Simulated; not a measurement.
# Mo2Zn2O8, a composed functional: a self-consistent calculation at fixed positions

Program: an electronic-structure code (development build), plane waves with its own PAW datasets. The cell is strained, with displaced atoms. It was generated, and needn't be a real material.

## Input

Lengths are in Å, energies in eV and positions fractional. Keys for the starting density, mixing and convergence are left out.

```yaml
crystal:
  lattice:
    - [4.764376, 0.142516, 0.103645]
    - [0.174065, 5.890546, 0.064904]
    - [0.081056, 0.054573, 4.898383]
  atoms:
    - { symbol: Mo, position: [0.9926, 0.836606, 0.202303] }
    - { symbol: Mo, position: [0.986851, 0.19936, 0.755729] }
    - { symbol: Zn, position: [0.504534, 0.719905, 0.742533] }
    - { symbol: Zn, position: [0.492941, 0.309131, 0.202691] }
    - { symbol: O, position: [0.2301, 0.609376, 0.394279] }
    - { symbol: O, position: [0.768908, 0.630487, 0.06945] }
    - { symbol: O, position: [0.741038, 0.411558, 0.587492] }
    - { symbol: O, position: [0.266591, 0.34162, 0.902094] }
    - { symbol: O, position: [0.79101, 0.861831, 0.53963] }
    - { symbol: O, position: [0.227064, 0.898498, 0.944193] }
    - { symbol: O, position: [0.21725, 0.092792, 0.444273] }
    - { symbol: O, position: [0.768033, 0.099213, 0.026315] }
kpoints:
  mp_grid: { grid: [4, 3, 4], shift: [0.0, 0.5, 0.0] }
magnetization:
  spin_polarized: false
scf:
  occupations: { method: cold, width: 0.0141 }
  lower_state_search: "off"
hamiltonian:
  pseudopotentials: { kind: paw }
  xc: { exchange: { pbe: 0.2, rpbe: 0.8 }, correlation: lda }
basis:
  ecutwfc: 420
```

## Result

- Free energy: -21342.7440 eV per cell, -1778.5620 eV per atom (its zero depends on the PAW datasets)
- Energy extrapolated to zero smearing: -21342.7440 eV per cell
- Valence electrons: 100
- k-points at the start of the run: 26
- Spin: not polarised

Electrons near each atom are the smooth valence density's integral over a sphere (radii in Å: Mo 1.40, Zn 1.40, O 0.95). The spheres may overlap, only waves up to 11 Å⁻¹ are summed, and the values aren't ionic charges.

| Atom | Electrons |
|---|---|
| Mo 1 | 14.07 |
| Mo 2 | 13.77 |
| Zn 3 | 11.60 |
| Zn 4 | 11.52 |
| O 5 | 5.63 |
| O 6 | 5.74 |
| O 7 | 5.66 |
| O 8 | 5.79 |
| O 9 | 5.78 |
| O 10 | 5.97 |
| O 11 | 5.71 |
| O 12 | 5.95 |

Long-wave Fourier components of the smooth valence density, as the integral over the cell of the density times exp(-iG·r), in electrons:

| h k l | d, Å | Re | Im |
|---|---|---|---|
| 0 1 0 | 5.882 | 4.98 | 0.83 |
| 0 0 1 | 4.895 | 6.32 | 1.62 |
| 1 0 0 | 4.756 | 5.12 | 1.11 |
| 1 1 0 | 3.809 | 12.0 | -0.79 |
| 0 1 1 | 3.801 | 5.37 | -2.58 |
| 0 1 -1 | 3.725 | 0.03 | -2.56 |
| 1 -1 0 | 3.596 | 17.4 | -2.07 |
| 1 0 1 | 3.476 | -2.50 | -0.70 |
| 1 0 -1 | 3.349 | 1.52 | 1.22 |
| 1 1 1 | 3.071 | 32.0 | 3.28 |
| 1 1 -1 | 2.945 | -27.7 | 6.82 |
| 0 2 0 | 2.941 | -18.8 | 4.27 |
| 1 -1 1 | 2.920 | -25.0 | -5.57 |
| 1 -1 -1 | 2.877 | 27.4 | -1.32 |

This state isn't known to be the ground state.
